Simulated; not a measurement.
# CaZrO3, a composed functional: a self-consistent calculation at fixed positions

Program: an electronic-structure code (development build), plane waves with its own PAW datasets. The cell matches entry 5910140 of the Crystallography Open Database, at 0.999 times its volume per atom.

## Input

Lengths are in Å, energies in eV and positions fractional. Keys for the starting density, mixing and convergence are left out.

```yaml
crystal:
  lattice:
    - [3.98882917, 0.0, 0.0]
    - [0.0, 3.98882917, 0.0]
    - [0.0, 0.0, 3.98882917]
  atoms:
    - { symbol: Ca, position: [0.0, 0.0, 0.0] }
    - { symbol: Zr, position: [0.5, 0.5, 0.5] }
    - { symbol: O, position: [0.5, 0.5, 0.0] }
    - { symbol: O, position: [0.0, 0.5, 0.5] }
    - { symbol: O, position: [0.5, 0.0, 0.5] }
kpoints:
  mp_grid: { grid: [5, 5, 5], shift: [0.0, 0.0, 0.0] }
magnetization:
  spin_polarized: false
scf:
  occupations: { method: fermi_dirac }
  lower_state_search: "off"
hamiltonian:
  pseudopotentials: { kind: paw }
  xc: { exchange: { rpbe: 0.44, rpw86: 0.56 }, correlation: pbe }
basis:
  ecutwfc: 420
```

## Result

- Free energy: -7760.1328 eV per cell, -1552.0266 eV per atom (its zero depends on the PAW datasets)
- Energy extrapolated to zero smearing: -7760.1328 eV per cell
- Valence electrons: 40
- k-points at the start of the run: 10
- Spin: not polarised

Electrons near each atom are the smooth valence density's integral over a sphere (radii in Å: Ca 1.40, Zr 1.40, O 0.95). The spheres may overlap, only waves up to 11 Å⁻¹ are summed, and the values aren't ionic charges.

| Atom | Electrons |
|---|---|
| Ca 1 | 8.30 |
| Zr 2 | 11.11 |
| O 3 | 5.82 |
| O 4 | 5.82 |
| O 5 | 5.82 |

Long-wave Fourier components of the smooth valence density, as its integral over the cell times exp(-iG·r), in electrons:

| h k l | d, Å | Re | Im |
|---|---|---|---|
| 0 0 1 | 3.989 | -6.13 | 0.00 |
| 0 1 0 | 3.989 | -6.13 | 0.00 |
| 1 0 0 | 3.989 | -6.13 | 0.00 |
| 0 1 1 | 2.821 | 6.41 | 0.00 |
| 0 1 -1 | 2.821 | 6.41 | 0.00 |
| 1 0 1 | 2.821 | 6.41 | 0.00 |
| 1 0 -1 | 2.821 | 6.41 | 0.00 |
| 1 1 0 | 2.821 | 6.41 | 0.00 |
| 1 -1 0 | 2.821 | 6.41 | 0.00 |
| 1 1 1 | 2.303 | 11.2 | 0.00 |
| 1 1 -1 | 2.303 | 11.2 | 0.00 |
| 1 -1 1 | 2.303 | 11.2 | 0.00 |
| 1 -1 -1 | 2.303 | 11.2 | 0.00 |
| 0 0 2 | 1.994 | 16.0 | 0.00 |

This state isn't known to be the ground state.
